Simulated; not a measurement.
# NaZn4As3, BLYP: a self-consistent calculation at fixed positions

Program: an electronic-structure code (development build), plane waves with its own PAW datasets. The cell is a known structure type with other elements put in, at an estimated volume, with no exact symmetry. It was generated, and needn't be a real material.

## Input

Lengths are in Å, energies in eV and positions fractional. Keys for the starting density, mixing and convergence are left out.

```yaml
crystal:
  lattice:
    - [2.04968188, 3.71596416, -0.04941613]
    - [-2.09742817, 3.74353024, -0.08107104]
    - [0.09907589, -2.6844134, 11.70152249]
  atoms:
    - { symbol: Na, position: [0.502125, 0.503236, 0.499294] }
    - { symbol: Zn, position: [0.095904, 0.097005, 0.278908] }
    - { symbol: Zn, position: [0.918979, 0.900119, 0.724241] }
    - { symbol: Zn, position: [0.296926, 0.302975, 0.899797] }
    - { symbol: Zn, position: [0.704731, 0.687094, 0.097503] }
    - { symbol: As, position: [0.224657, 0.213685, 0.676936] }
    - { symbol: As, position: [0.771602, 0.783511, 0.321343] }
    - { symbol: As, position: [0.997814, 0.984807, 0.003778] }
kpoints:
  mp_grid: { grid: [5, 5, 2], shift: [0.5, 0.0, 0.0] }
magnetization:
  spin_polarized: false
scf:
  occupations: { method: fermi_dirac }
  lower_state_search: "off"
hamiltonian:
  pseudopotentials: { kind: paw }
  xc: blyp
basis:
  ecutwfc: 420
```

## Result

- Free energy: -29406.0077 eV per cell, -3675.7510 eV per atom (its zero depends on the PAW datasets)
- Energy extrapolated to zero smearing: -29406.0005 eV per cell
- Valence electrons: 102
- k-points at the start of the run: 26
- Spin: not polarised

Electrons near each atom are the smooth valence density's integral over a sphere (radii in Å: Na 1.40, Zn 1.40, As 1.40). The spheres may overlap, only waves up to 11 Å⁻¹ are summed, and the values aren't ionic charges.

| Atom | Electrons |
|---|---|
| Na 1 | 8.19 |
| Zn 2 | 11.25 |
| Zn 3 | 11.24 |
| Zn 4 | 11.08 |
| Zn 5 | 11.11 |
| As 6 | 14.17 |
| As 7 | 14.18 |
| As 8 | 14.09 |

Long-wave Fourier components of the smooth valence density, as its integral over the cell times exp(-iG·r), in electrons:

| h k l | d, Å | Re | Im |
|---|---|---|---|
| 0 0 1 | 11.652 | 8.02 | -0.26 |
| 0 0 2 | 5.826 | -8.42 | -0.22 |
| 0 0 3 | 3.884 | 31.2 | -0.98 |
| 1 1 -1 | 3.720 | 16.4 | 1.30 |
| 1 1 0 | 3.621 | -10.3 | -0.09 |
| 0 1 0 | 3.613 | 17.5 | 1.21 |
| 0 1 -1 | 3.588 | -11.0 | 0.89 |
| 1 0 0 | 3.584 | 17.8 | -0.40 |
| 1 0 -1 | 3.533 | -10.7 | 0.10 |
| 1 1 -2 | 3.472 | 30.4 | 1.88 |
| 0 1 1 | 3.328 | 26.4 | 1.09 |
| 1 0 1 | 3.327 | 29.4 | 0.82 |
| 0 1 -2 | 3.271 | -17.3 | 0.97 |
| 1 1 1 | 3.244 | -15.3 | 1.73 |

This state isn't known to be the ground state.
